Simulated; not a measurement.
# F12Sb2Ba, PBE: a self-consistent calculation at fixed positions

Program: an electronic-structure code (development build), plane waves with its own PAW datasets. The cell is strained, with displaced atoms. It was generated, and needn't be a real material.

## Input

Lengths are in Å, energies in eV and positions fractional. Keys for the starting density, mixing and convergence are left out.

```yaml
crystal:
  lattice:
    - [4.999651, 0.006599, 0.009989]
    - [-2.311012, 4.613027, -0.006078]
    - [-1.559418, -3.269315, 8.017461]
  atoms:
    - { symbol: F, position: [0.310864, 0.875338, 0.515157] }
    - { symbol: Sb, position: [0.873016, 0.623473, 0.388321] }
    - { symbol: Sb, position: [0.564587, 0.25985, 0.889427] }
    - { symbol: F, position: [0.200956, 0.01105, 0.781535] }
    - { symbol: F, position: [0.809668, 0.861477, 0.511113] }
    - { symbol: F, position: [0.48767, 0.530307, 0.030024] }
    - { symbol: F, position: [0.632843, 0.484209, 0.760753] }
    - { symbol: F, position: [0.70681, 0.035971, 0.774817] }
    - { symbol: F, position: [0.005026, 0.401784, 0.274954] }
    - { symbol: F, position: [0.522183, 0.376441, 0.277924] }
    - { symbol: F, position: [0.524035, 0.060447, 0.02768] }
    - { symbol: F, position: [0.959111, 0.826902, 0.281024] }
    - { symbol: F, position: [0.993947, 0.498704, 0.015585] }
    - { symbol: Ba, position: [0.995954, 0.001448, 0.999432] }
    - { symbol: F, position: [0.858201, 0.390817, 0.500353] }
kpoints:
  mp_grid: { grid: [4, 4, 3], shift: [0.5, 0.0, 0.0] }
magnetization:
  spin_polarized: false
scf:
  occupations: { method: fermi_dirac, width: 0.0259 }
  lower_state_search: "off"
hamiltonian:
  pseudopotentials: { kind: paw }
  xc: pbe
basis:
  ecutwfc: 420
```

## Result

- Free energy: -28606.5635 eV per cell, -1907.1042 eV per atom (its zero depends on the PAW datasets)
- Energy extrapolated to zero smearing: -28606.5635 eV per cell
- Valence electrons: 124
- k-points at the start of the run: 24
- Spin: not polarised

Electrons near each atom are the smooth valence density's integral over a sphere (radii in Å: F 0.96, Sb 1.40, Ba 1.40). The spheres may overlap, only waves up to 11 Å⁻¹ are summed, and the values aren't ionic charges.

| Atom | Electrons |
|---|---|
| F 1 | 6.81 |
| Sb 2 | 19.02 |
| Sb 3 | 16.55 |
| F 4 | 7.06 |
| F 5 | 7.03 |
| F 6 | 6.82 |
| F 7 | 6.83 |
| F 8 | 6.86 |
| F 9 | 6.92 |
| F 10 | 7.13 |
| F 11 | 6.90 |
| F 12 | 7.12 |
| F 13 | 6.83 |
| Ba 14 | 7.61 |
| F 15 | 6.90 |

Long-wave Fourier components of the smooth valence density, as the integral over the cell of the density times exp(-iG·r), in electrons:

| h k l | d, Å | Re | Im |
|---|---|---|---|
| 0 0 1 | 8.020 | 6.94 | -2.10 |
| 0 1 -1 | 4.552 | -7.12 | -40.0 |
| 1 0 -1 | 4.384 | -18.9 | 12.9 |
| 1 -1 0 | 4.314 | -4.33 | -33.7 |
| 0 1 0 | 4.274 | -6.31 | -4.16 |
| 1 0 0 | 4.216 | 3.20 | 24.6 |
| 0 0 2 | 4.010 | 10.0 | 24.5 |
| 1 -1 1 | 3.863 | 0.99 | 1.05 |
| 1 -1 -1 | 3.739 | 2.35 | 4.54 |
| 0 1 -2 | 3.704 | -3.32 | 13.9 |
| 1 0 -2 | 3.560 | 12.7 | -2.00 |
| 1 0 1 | 3.304 | -17.8 | -23.7 |
| 0 1 1 | 3.291 | 11.2 | -1.40 |
| 1 -1 2 | 2.996 | 7.00 | 4.75 |

This state isn't known to be the ground state.
